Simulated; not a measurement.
# Te4PbGa2, a composed functional: a self-consistent calculation at fixed positions

Program: an electronic-structure code (development build), plane waves with its own PAW datasets. The cell is a known structure type with other elements put in, then strained and with its atoms displaced. It was generated, and needn't be a real material.

## Input

Lengths are in Å, energies in eV and positions fractional. Keys for the starting density, mixing and convergence are left out.

```yaml
crystal:
  lattice:
    - [-0.100519, 6.460188, 0.050187]
    - [6.145395, -0.100519, 0.156635]
    - [2.873971, 3.132265, -5.79285]
  atoms:
    - { symbol: Te, position: [0.378521, 0.364761, 0.763615] }
    - { symbol: Te, position: [0.634615, 0.151096, 0.227411] }
    - { symbol: Te, position: [0.852036, 0.875057, 0.774457] }
    - { symbol: Te, position: [0.126638, 0.613298, 0.244712] }
    - { symbol: Pb, position: [0.248995, 0.753879, 0.48135] }
    - { symbol: Ga, position: [0.741043, 0.242654, 0.514708] }
    - { symbol: Ga, position: [0.992516, 0.002072, 0.007615] }
kpoints:
  mp_grid: { grid: [3, 3, 3], shift: [0.5, 0.0, 0.0] }
magnetization:
  spin_polarized: false
scf:
  occupations: { method: fermi_dirac }
  lower_state_search: "off"
hamiltonian:
  pseudopotentials: { kind: paw }
  xc: { exchange: slater, correlation: none }
basis:
  ecutwfc: 420
```

## Result

- Free energy: -45395.5743 eV per cell, -6485.0820 eV per atom (its zero depends on the PAW datasets)
- Energy extrapolated to zero smearing: -45395.5334 eV per cell
- Valence electrons: 104
- k-points at the start of the run: 14
- Spin: not polarised

Electrons near each atom are the smooth valence density's integral over a sphere (radii in Å: Te 1.40, Pb 1.40, Ga 1.40). The spheres may overlap, only waves up to 11 Å⁻¹ are summed, and the values aren't ionic charges.

| Atom | Electrons |
|---|---|
| Te 1 | 14.11 |
| Te 2 | 14.14 |
| Te 3 | 14.14 |
| Te 4 | 14.18 |
| Pb 5 | 12.24 |
| Ga 6 | 12.00 |
| Ga 7 | 12.03 |

Long-wave Fourier components of the smooth valence density, as its integral over the cell times exp(-iG·r), in electrons:

| h k l | d, Å | Re | Im |
|---|---|---|---|
| 0 0 1 | 5.890 | -5.74 | -0.85 |
| 1 0 0 | 5.703 | 9.62 | 2.54 |
| 1 0 1 | 5.622 | 8.01 | -0.53 |
| 0 1 0 | 5.560 | 10.4 | -2.98 |
| 0 1 1 | 5.332 | 12.8 | 1.81 |
| 1 -1 0 | 4.522 | -10.2 | 0.70 |
| 1 1 1 | 4.378 | -9.99 | -0.43 |
| 1 -1 1 | 3.632 | 28.4 | 43.6 |
| 1 1 0 | 3.597 | 28.2 | 43.9 |
| 1 -1 -1 | 3.543 | 29.6 | -40.8 |
| 1 1 2 | 3.436 | 26.5 | -41.0 |
| 0 1 -1 | 3.387 | 9.15 | -1.28 |
| 1 0 -1 | 3.381 | 12.1 | 3.06 |
| 1 0 2 | 3.330 | 13.7 | 2.04 |

This state isn't known to be the ground state.
